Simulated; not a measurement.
# Pd3YbB, r2SCAN: a self-consistent calculation at fixed positions

Program: an electronic-structure code (development build), plane waves with its own PAW datasets. The cell is strained, with displaced atoms. It was generated, and needn't be a real material.

## Input

Lengths are in Å, energies in eV and positions fractional. Keys for the starting density, mixing and convergence are left out.

```yaml
crystal:
  lattice:
    - [4.249077, 0.042219, -0.016338]
    - [0.042219, 4.051386, 0.023185]
    - [-0.016338, 0.023185, 4.276908]
  atoms:
    - { symbol: Pd, position: [0.983316, 0.53239, 0.490959] }
    - { symbol: Pd, position: [0.487757, 0.948963, 0.52796] }
    - { symbol: Pd, position: [0.522564, 0.513629, 0.027739] }
    - { symbol: Yb, position: [0.985268, 0.954683, 0.005186] }
    - { symbol: B, position: [0.556211, 0.483063, 0.504491] }
kpoints:
  mp_grid: { grid: [4, 5, 4], shift: [0.0, 0.0, 0.0] }
magnetization:
  spin_polarized: false
scf:
  occupations: { method: tetrahedron }
  lower_state_search: standard
hamiltonian:
  pseudopotentials: { kind: paw }
  xc: r2scan
basis:
  ecutwfc: 500
```

## Result

- Free energy: -34921.2880 eV per cell, -6984.2576 eV per atom (its zero depends on the PAW datasets)
- Valence electrons: 81
- k-points at the start of the run: 42
- Spin: not polarised

Electrons near each atom are the smooth valence density's integral over a sphere (radii in Å: Pd 1.40, Yb 1.40, B 1.15). The spheres may overlap, only waves up to 11 Å⁻¹ are summed, and the values aren't ionic charges.

| Atom | Electrons |
|---|---|
| Pd 1 | 17.78 |
| Pd 2 | 17.74 |
| Pd 3 | 17.64 |
| Yb 4 | 22.22 |
| B 5 | 3.65 |

Long-wave Fourier components of the smooth valence density, as its integral over the cell times exp(-iG·r), in electrons:

| h k l | d, Å | Re | Im |
|---|---|---|---|
| 0 0 1 | 4.277 | 3.07 | -1.39 |
| 1 0 0 | 4.248 | 3.18 | 4.97 |
| 0 1 0 | 4.051 | 1.94 | 13.7 |
| 1 0 -1 | 3.026 | 5.56 | 3.56 |
| 1 0 1 | 3.002 | 6.65 | 1.05 |
| 1 1 0 | 2.962 | 5.57 | -0.30 |
| 0 1 1 | 2.958 | 5.96 | 3.81 |
| 0 1 -1 | 2.925 | 6.28 | -4.19 |
| 1 -1 0 | 2.902 | 6.48 | -5.05 |
| 1 1 1 | 2.438 | 40.3 | 3.09 |
| 1 1 -1 | 2.432 | 39.2 | 9.14 |
| 1 -1 -1 | 2.417 | 41.2 | 0.98 |
| 1 -1 1 | 2.387 | 39.2 | -5.33 |
| 0 0 2 | 2.138 | 36.7 | -5.52 |

This state isn't known to be the ground state.
